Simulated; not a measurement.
# SiAg3, a composed functional: a self-consistent calculation at fixed positions

Program: an electronic-structure code (development build), plane waves with its own PAW datasets. The cell is a known structure type with other elements put in, at an estimated volume, with no exact symmetry. It was generated, and needn't be a real material.

## Input

Lengths are in Å, energies in eV and positions fractional. Keys for the starting density, mixing and convergence are left out.

```yaml
crystal:
  lattice:
    - [2.77200603, -0.02261229, -0.00111519]
    - [-0.036293, 4.6087076, -0.02403501]
    - [-0.00193393, -0.02595584, 4.83908152]
  atoms:
    - { symbol: Si, position: [0.031671, 0.998799, 0.985332] }
    - { symbol: Ag, position: [0.480409, 0.952636, 0.423915] }
    - { symbol: Ag, position: [0.929713, 0.51161, 0.669951] }
    - { symbol: Ag, position: [0.548996, 0.526723, 0.146596] }
kpoints:
  mp_grid: { grid: [6, 4, 4], shift: [0.5, 0.5, 0.0] }
magnetization:
  spin_polarized: false
scf:
  occupations: { method: fermi_dirac, width: 0.0556 }
  lower_state_search: "off"
hamiltonian:
  pseudopotentials: { kind: paw }
  xc:
    exchange: { pbe: { weight: 1.0, kappa: 0.461, mu: 0.2508 } }
    correlation: { pbe: { weight: 1.0, beta: 0.0778 } }
basis:
  ecutwfc: 420
```

## Result

- Free energy: -23424.9970 eV per cell, -5856.2493 eV per atom (its zero depends on the PAW datasets)
- Energy extrapolated to zero smearing: -23424.9918 eV per cell
- Valence electrons: 61
- k-points at the start of the run: 48
- Spin: not polarised

Electrons near each atom are the smooth valence density's integral over a sphere (radii in Å: Si 1.40, Ag 1.40). The spheres may overlap, only waves up to 11 Å⁻¹ are summed, and the values aren't ionic charges.

| Atom | Electrons |
|---|---|
| Si 1 | 3.31 |
| Ag 2 | 18.42 |
| Ag 3 | 18.29 |
| Ag 4 | 18.44 |

Long-wave Fourier components of the smooth valence density, as its integral over the cell times exp(-iG·r), in electrons:

| h k l | d, Å | Re | Im |
|---|---|---|---|
| 0 0 1 | 4.839 | -9.86 | -5.85 |
| 0 1 0 | 4.608 | -13.9 | 8.43 |
| 0 1 -1 | 3.355 | -14.5 | 4.43 |
| 0 1 1 | 3.320 | -8.89 | -9.63 |
| 1 0 0 | 2.772 | -11.6 | 7.05 |
| 0 0 2 | 2.419 | -2.04 | -10.2 |
| 1 0 -1 | 2.406 | 0.98 | -20.1 |
| 1 0 1 | 2.404 | -2.97 | 21.7 |
| 1 -1 0 | 2.392 | -8.54 | -4.81 |
| 1 1 0 | 2.358 | -9.39 | -12.6 |
| 0 2 0 | 2.304 | 27.6 | 0.83 |
| 0 1 -2 | 2.151 | 12.6 | -22.8 |
| 1 -1 1 | 2.148 | 21.1 | -10.1 |
| 1 -1 -1 | 2.140 | 13.7 | 9.91 |

This state isn't known to be the ground state.
